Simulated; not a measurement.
# F2W2Se2, a composed functional: a self-consistent calculation at fixed positions

Program: an electronic-structure code (development build), plane waves with its own PAW datasets. The cell is a known structure type with other elements put in, then strained and with its atoms displaced. It was generated, and needn't be a real material.

## Input

Lengths are in Å, energies in eV and positions fractional. Keys for the starting density, mixing and convergence are left out.

```yaml
crystal:
  lattice:
    - [3.80947, 0.061489, -0.003842]
    - [0.061489, 3.603588, 0.033356]
    - [-0.006628, 0.057547, 6.401592]
  atoms:
    - { symbol: F, position: [0.753149, 0.229443, 0.009604] }
    - { symbol: F, position: [0.234272, 0.76216, 0.977851] }
    - { symbol: W, position: [0.260666, 0.240652, 0.21939] }
    - { symbol: W, position: [0.766096, 0.762222, 0.762328] }
    - { symbol: Se, position: [0.255739, 0.275253, 0.617948] }
    - { symbol: Se, position: [0.756098, 0.741784, 0.35224] }
kpoints:
  mp_grid: { grid: [5, 5, 3], shift: [0.5, 0.5, 0.5] }
magnetization:
  spin_polarized: false
scf:
  occupations: { method: fermi_dirac, width: 0.0141 }
  lower_state_search: "off"
hamiltonian:
  pseudopotentials: { kind: paw }
  xc: { exchange: r2scan, correlation: pbe }
basis:
  ecutwfc: 500
```

## Result

- Free energy: -33360.1415 eV per cell, -5560.0236 eV per atom (its zero depends on the PAW datasets)
- Energy extrapolated to zero smearing: -33360.1403 eV per cell
- Valence electrons: 74
- k-points at the start of the run: 38
- Spin: not polarised

Electrons near each atom are the smooth valence density's integral over a sphere (radii in Å: F 0.96, W 1.40, Se 1.40). The spheres may overlap, only waves up to 11 Å⁻¹ are summed, and the values aren't ionic charges.

| Atom | Electrons |
|---|---|
| F 1 | 6.76 |
| F 2 | 6.76 |
| W 3 | 12.18 |
| W 4 | 12.13 |
| Se 5 | 15.25 |
| Se 6 | 15.26 |

Long-wave Fourier components of the smooth valence density, as its integral over the cell times exp(-iG·r), in electrons:

| h k l | d, Å | Re | Im |
|---|---|---|---|
| 0 0 1 | 6.401 | -3.24 | -1.13 |
| 1 0 0 | 3.808 | 1.04 | 0.00 |
| 0 1 0 | 3.602 | -0.13 | 0.15 |
| 1 0 -1 | 3.276 | -1.55 | -0.06 |
| 1 0 1 | 3.269 | 2.87 | 1.56 |
| 0 0 2 | 3.200 | -6.49 | -1.30 |
| 0 1 1 | 3.164 | 3.01 | -0.01 |
| 0 1 -1 | 3.115 | 2.65 | 1.15 |
| 1 1 0 | 2.661 | -22.1 | 3.66 |
| 1 -1 0 | 2.574 | 21.5 | -0.75 |
| 1 1 1 | 2.467 | 18.3 | 1.11 |
| 1 0 -2 | 2.453 | 19.5 | -4.58 |
| 1 1 -1 | 2.447 | 22.7 | -2.30 |
| 1 0 2 | 2.447 | -19.0 | -2.62 |

This state isn't known to be the ground state.
